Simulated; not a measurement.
# Rb, r2SCAN: a self-consistent calculation at fixed positions

Program: an electronic-structure code (development build), plane waves with its own PAW datasets. The cell is a known structure type with other elements put in, at an estimated volume. It was generated, and needn't be a real material.

## Input

Lengths are in Å, energies in eV and positions fractional. Keys for the starting density, mixing and convergence are left out.

```yaml
crystal:
  lattice:
    - [-2.806404, 2.806404, 2.806404]
    - [2.806404, -2.806404, 2.806404]
    - [2.806404, 2.806404, -2.806404]
  atoms:
    - { symbol: Rb, position: [0.0, 0.0, 0.0] }
kpoints:
  mp_grid: { grid: [5, 5, 5], shift: [0.5, 0.5, 0.5] }
magnetization:
  spin_polarized: false
scf:
  occupations: { method: fermi_dirac }
  lower_state_search: "off"
hamiltonian:
  pseudopotentials: { kind: paw }
  xc: r2scan
basis:
  ecutwfc: 500
```

## Result

- Free energy: -3277.9889 eV per cell, -3277.9889 eV per atom (its zero depends on the PAW datasets)
- Energy extrapolated to zero smearing: -3277.9703 eV per cell
- Valence electrons: 9
- k-points at the start of the run: 10
- Spin: not polarised

Electrons near each atom are the smooth valence density's integral over a sphere (radii in Å: Rb 1.40). The spheres may overlap, only waves up to 11 Å⁻¹ are summed, and the values aren't ionic charges.

| Atom | Electrons |
|---|---|
| Rb 1 | 7.44 |

Long-wave Fourier components of the smooth valence density, as its integral over the cell times exp(-iG·r), in electrons:

| h k l | d, Å | Re | Im |
|---|---|---|---|
| 0 0 1 | 3.969 | 5.48 | 0.00 |
| 0 1 0 | 3.969 | 5.48 | 0.00 |
| 0 1 -1 | 3.969 | 5.48 | 0.00 |
| 1 0 0 | 3.969 | 5.48 | 0.00 |
| 1 0 -1 | 3.969 | 5.48 | 0.00 |
| 1 -1 0 | 3.969 | 5.48 | 0.00 |
| 1 1 -1 | 2.806 | 3.84 | 0.00 |
| 1 -1 1 | 2.806 | 3.84 | 0.00 |
| 1 -1 -1 | 2.806 | 3.84 | 0.00 |
| 0 1 1 | 2.291 | 2.66 | 0.00 |
| 0 1 -2 | 2.291 | 2.66 | 0.00 |
| 0 2 -1 | 2.291 | 2.66 | 0.00 |
| 1 0 1 | 2.291 | 2.66 | 0.00 |
| 1 0 -2 | 2.291 | 2.66 | 0.00 |

This state isn't known to be the ground state.
